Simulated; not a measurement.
# Au6Ge2Sr2, a composed functional: a self-consistent calculation at fixed positions

Program: an electronic-structure code (development build), plane waves with its own PAW datasets. The cell is strained, with displaced atoms. It was generated, and needn't be a real material.

## Input

Lengths are in Å, energies in eV and positions fractional. Keys for the starting density, mixing and convergence are left out.

```yaml
crystal:
  lattice:
    - [6.262536, 0.016905, -0.01086]
    - [0.016905, 6.34334, -0.097274]
    - [-0.00955, -0.08554, 5.68013]
  atoms:
    - { symbol: Au, position: [0.980616, 0.486504, 0.457404] }
    - { symbol: Au, position: [0.928409, 0.97748, 0.497027] }
    - { symbol: Au, position: [0.490875, 0.026373, 0.507059] }
    - { symbol: Au, position: [0.443892, 0.524342, 0.539977] }
    - { symbol: Au, position: [0.272006, 0.282669, 0.817312] }
    - { symbol: Au, position: [0.714684, 0.784316, 0.190988] }
    - { symbol: Ge, position: [0.241127, 0.301057, 0.231459] }
    - { symbol: Ge, position: [0.702633, 0.82493, 0.726894] }
    - { symbol: Sr, position: [0.251524, 0.798591, 0.002171] }
    - { symbol: Sr, position: [0.80945, 0.257017, 0.987568] }
kpoints:
  mp_grid: { grid: [3, 3, 3], shift: [0.5, 0.5, 0.0] }
magnetization:
  spin_polarized: false
scf:
  occupations: { method: fermi_dirac }
  lower_state_search: "off"
hamiltonian:
  pseudopotentials: { kind: paw }
  xc:
    exchange: { pbe: { weight: 1.0, kappa: 1.196, mu: 0.1527 } }
    correlation: pbesol
basis:
  ecutwfc: 420
```

## Result

- Free energy: -93934.5145 eV per cell, -9393.4515 eV per atom (its zero depends on the PAW datasets)
- Energy extrapolated to zero smearing: -93934.4580 eV per cell
- Valence electrons: 162
- k-points at the start of the run: 14
- Spin: not polarised

Electrons near each atom are the smooth valence density's integral over a sphere (radii in Å: Au 1.40, Ge 1.40, Sr 1.40). The spheres may overlap, only waves up to 11 Å⁻¹ are summed, and the values aren't ionic charges.

| Atom | Electrons |
|---|---|
| Au 1 | 17.87 |
| Au 2 | 18.12 |
| Au 3 | 18.04 |
| Au 4 | 17.95 |
| Au 5 | 18.06 |
| Au 6 | 17.98 |
| Ge 7 | 13.24 |
| Ge 8 | 13.63 |
| Sr 9 | 8.02 |
| Sr 10 | 8.05 |

Long-wave Fourier components of the smooth valence density, as its integral over the cell times exp(-iG·r), in electrons:

| h k l | d, Å | Re | Im |
|---|---|---|---|
| 0 1 0 | 6.341 | 3.83 | -0.41 |
| 1 0 0 | 6.262 | -6.95 | 1.24 |
| 0 0 1 | 5.678 | -37.0 | 0.27 |
| 1 1 0 | 4.468 | -42.0 | 15.1 |
| 1 -1 0 | 4.444 | 32.9 | 27.9 |
| 0 1 -1 | 4.295 | -6.18 | -7.95 |
| 1 0 -1 | 4.213 | -4.58 | 4.31 |
| 1 0 1 | 4.200 | 7.52 | -17.2 |
| 0 1 1 | 4.168 | 5.18 | -0.70 |
| 1 1 -1 | 3.552 | 6.92 | -18.0 |
| 1 -1 1 | 3.532 | 0.76 | -0.87 |
| 1 1 1 | 3.471 | -1.93 | -3.67 |
| 1 -1 -1 | 3.468 | 2.12 | -8.65 |
| 0 2 0 | 3.171 | 2.14 | 25.1 |

This state isn't known to be the ground state.
